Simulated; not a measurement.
# PBFH2, a composed functional: a self-consistent calculation at fixed positions

Program: an electronic-structure code (development build), plane waves with its own PAW datasets. The system is an isolated atom, molecule or cluster in a periodic box.

## Input

Lengths are in Å, energies in eV and positions fractional. Keys for the starting density, mixing and convergence are left out.

```yaml
crystal:
  lattice:
    - [10.268427, 0.0, 0.0]
    - [0.0, 10.929512, 0.0]
    - [0.0, 0.0, 10.764175]
  atoms:
    - { symbol: P, position: [0.521733775, 0.380474591, 0.465731767] }
    - { symbol: B, position: [0.579444021, 0.552102136, 0.48561596], spin: 1.0 }
    - { symbol: F, position: [0.439362681, 0.376640142, 0.60514261] }
    - { symbol: H, position: [0.420555979, 0.400419876, 0.39485739] }
    - { symbol: H, position: [0.513565925, 0.623359858, 0.516572916] }
kpoints:
  mp_grid: { grid: [1, 1, 1], shift: [0.0, 0.0, 0.0] }
magnetization:
  spin_polarized: true
scf:
  occupations: { method: gaussian, width: 0.013 }
hamiltonian:
  pseudopotentials: { kind: paw }
  xc:
    exchange: { pbe: { weight: 1.0, kappa: 1.005, mu: 0.1152 } }
    correlation: pbesol
basis:
  ecutwfc: 420
```

## Result

- Free energy: -1717.7158 eV per cell, -343.5432 eV per atom (its zero depends on the PAW datasets)
- Energy extrapolated to zero smearing: -1717.7158 eV per cell
- Valence electrons: 17
- k-points at the start of the run: 1
- Spin: collinear
- Total spin moment of the cell: about 1.0 μB

Electrons near each atom are the smooth valence density's integral over a sphere (radii in Å: P 1.39, B 1.15, F 0.96, H 0.66). The spheres may overlap, only waves up to 11 Å⁻¹ are summed, and the values aren't ionic charges. The spin moments are the program's own, from other spheres that don't overlap.

| Atom | Electrons | Spin moment, μB |
|---|---|---|
| P 1 | 5.35 | 0.00 |
| B 2 | 2.74 | 0.08 |
| F 3 | 6.70 | 0.03 |
| H 4 | 0.82 | 0.00 |
| H 5 | 0.87 | 0.01 |

Long-wave Fourier components of the smooth valence density, as its integral over the cell times exp(-iG·r), in electrons:

| h k l | d, Å | Re | Im |
|---|---|---|---|
| 0 1 0 | 10.930 | -12.3 | -7.00 |
| 0 0 1 | 10.764 | -14.4 | 2.60 |
| 1 0 0 | 10.268 | -15.1 | -0.98 |
| 0 1 1 | 7.669 | 12.5 | 3.78 |
| 0 1 -1 | 7.669 | 8.47 | 7.26 |
| 1 1 0 | 7.484 | 8.83 | 6.90 |
| 1 -1 0 | 7.484 | 13.0 | -5.81 |
| 1 0 1 | 7.430 | 14.4 | -2.00 |
| 1 0 -1 | 7.430 | 11.2 | 2.86 |
| 1 1 1 | 6.145 | -10.6 | -4.51 |
| 1 1 -1 | 6.145 | -4.71 | -5.83 |
| 1 -1 1 | 6.145 | -10.2 | 7.48 |
| 1 -1 -1 | 6.145 | -11.6 | 2.22 |
| 0 2 0 | 5.465 | 2.37 | 8.60 |

This state isn't known to be the ground state.
